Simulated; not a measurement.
# F4O5K2, a composed functional: a self-consistent calculation at fixed positions

Program: an electronic-structure code (development build), plane waves with its own PAW datasets. The cell is a crystal's, with a point defect. It was generated, and needn't be a real material.

## Input

Lengths are in Å, energies in eV and positions fractional. Keys for the starting density, mixing and convergence are left out.

```yaml
crystal:
  lattice:
    - [2.504171, -5.391205, -3.343263]
    - [-0.005544, 2.057585, -3.338064]
    - [6.35783, -0.041029, -0.014904]
  atoms:
    - { symbol: F, position: [0.14872, 0.530235, 0.03827] }
    - { symbol: F, position: [0.647975, 0.00061, 0.060177] }
    - { symbol: F, position: [0.353833, 0.009193, 0.961719] }
    - { symbol: F, position: [0.856494, 0.503662, 0.923571] }
    - { symbol: O, position: [0.419251, 0.506187, 0.316355] }
    - { symbol: O, position: [0.114675, 0.98099, 0.733809] }
    - { symbol: O, position: [0.608907, 0.499391, 0.671973] }
    - { symbol: K, position: [0.018966, 0.522289, 0.464248] }
    - { symbol: K, position: [0.494045, 0.984986, 0.516793] }
    - { symbol: O, position: [0.993483, 0.98582, 0.004291] }
    - { symbol: O, position: [0.496274, 0.540251, 0.003647] }
kpoints:
  mp_grid: { grid: [3, 5, 3], shift: [0.0, 0.0, 0.5] }
magnetization:
  spin_polarized: false
scf:
  occupations: { method: fermi_dirac, width: 0.0534 }
  lower_state_search: "off"
hamiltonian:
  pseudopotentials: { kind: paw }
  xc: { exchange: rpbe, correlation: none }
basis:
  ecutwfc: 420
```

## Result

- Free energy: -9033.8387 eV per cell, -821.2581 eV per atom (its zero depends on the PAW datasets)
- Energy extrapolated to zero smearing: -9033.7692 eV per cell
- Valence electrons: 76
- k-points at the start of the run: 23
- Spin: not polarised

Electrons near each atom are the smooth valence density's integral over a sphere (radii in Å: F 0.96, O 0.95, K 1.40). The spheres may overlap, only waves up to 11 Å⁻¹ are summed, and the values aren't ionic charges.

| Atom | Electrons |
|---|---|
| F 1 | 6.46 |
| F 2 | 6.42 |
| F 3 | 6.44 |
| F 4 | 6.44 |
| O 5 | 5.28 |
| O 6 | 5.32 |
| O 7 | 5.27 |
| K 8 | 7.88 |
| K 9 | 7.99 |
| O 10 | 5.11 |
| O 11 | 5.00 |

Long-wave Fourier components of the smooth valence density, as its integral over the cell times exp(-iG·r), in electrons:

| h k l | d, Å | Re | Im |
|---|---|---|---|
| 1 0 0 | 6.327 | -5.18 | -4.02 |
| 0 0 1 | 5.898 | 15.6 | 4.86 |
| 1 0 1 | 5.446 | 1.13 | 4.07 |
| 0 1 0 | 3.921 | -4.91 | 4.69 |
| 1 0 -1 | 3.682 | 5.62 | -3.35 |
| 2 0 1 | 3.359 | -4.75 | 0.73 |
| 1 1 0 | 3.338 | -4.06 | -2.12 |
| 1 -1 0 | 3.328 | -6.23 | -3.58 |
| 0 1 -1 | 3.271 | 3.85 | -3.45 |
| 0 1 1 | 3.260 | 3.97 | 5.23 |
| 1 -1 1 | 3.183 | 15.9 | 3.76 |
| 1 1 1 | 3.181 | 16.0 | 3.59 |
| 2 0 0 | 3.163 | 16.8 | -5.18 |
| 1 0 2 | 3.163 | 3.47 | 4.52 |

This state isn't known to be the ground state.
